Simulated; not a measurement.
# CuSeCe, PBE: a self-consistent calculation at fixed positions

Program: an electronic-structure code (development build), plane waves with its own PAW datasets. The system is an isolated atom, molecule or cluster in a periodic box.

## Input

Lengths are in Å, energies in eV and positions fractional. Keys for the starting density, mixing and convergence are left out.

```yaml
crystal:
  lattice:
    - [16.015358, 0.0, 0.0]
    - [0.0, 16.015358, 0.0]
    - [0.0, 0.0, 16.015358]
  atoms:
    - { symbol: Cu, position: [0.5, 0.5, 0.5], spin: 1 }
    - { symbol: Se, position: [0.42073555, 0.395087386, 0.573704698] }
    - { symbol: Ce, position: [0.329156545, 0.551810175, 0.6081251], spin: 1 }
kpoints:
  mp_grid: { grid: [1, 1, 1], shift: [0.0, 0.0, 0.0] }
magnetization:
  spin_polarized: true
scf:
  occupations: { method: gaussian, width: 0.0416 }
hamiltonian:
  pseudopotentials: { kind: paw }
  xc: pbe
total_charge: 1
basis:
  ecutwfc: 420
```

## Result

- Free energy: -18661.9251 eV per cell, -6220.6417 eV per atom (its zero depends on the PAW datasets)
- Energy extrapolated to zero smearing: -18661.9247 eV per cell
- Valence electrons: 46
- k-points at the start of the run: 1
- Spin: collinear
- Total spin moment of the cell: about 2.0 μB

Electrons near each atom are the smooth valence density's integral over a sphere (radii in Å: Cu 1.40, Se 1.40, Ce 1.40). The spheres may overlap, only waves up to 11 Å⁻¹ are summed, and the values aren't ionic charges. The spin moments are the program's own, from other spheres that don't overlap.

| Atom | Electrons | Spin moment, μB |
|---|---|---|
| Cu 1 | 18.05 | 0.04 |
| Se 2 | 14.82 | 0.01 |
| Ce 3 | 9.30 | 1.54 |

Long-wave Fourier components of the smooth valence density, as its integral over the cell times exp(-iG·r), in electrons:

| h k l | d, Å | Re | Im |
|---|---|---|---|
| 0 0 1 | 16.015 | -41.2 | 13.8 |
| 0 1 0 | 16.015 | -41.3 | -6.48 |
| 1 0 0 | 16.015 | -37.8 | -17.0 |
| 0 1 1 | 11.325 | 39.5 | -5.61 |
| 0 1 -1 | 11.325 | 34.9 | 17.8 |
| 1 0 1 | 11.325 | 43.6 | 4.49 |
| 1 0 -1 | 11.325 | 25.8 | 23.1 |
| 1 1 0 | 11.325 | 32.3 | 21.4 |
| 1 -1 0 | 11.325 | 35.9 | 7.64 |
| 1 1 1 | 9.246 | -40.1 | -10.6 |
| 1 1 -1 | 9.246 | -19.0 | -25.4 |
| 1 -1 1 | 9.246 | -38.4 | 2.49 |
| 1 -1 -1 | 9.246 | -28.4 | -13.6 |
| 0 0 2 | 8.008 | 29.3 | -21.7 |

A later search on this cell and these settings reached a state 1.9 meV per atom lower, so the state above isn't the ground state.
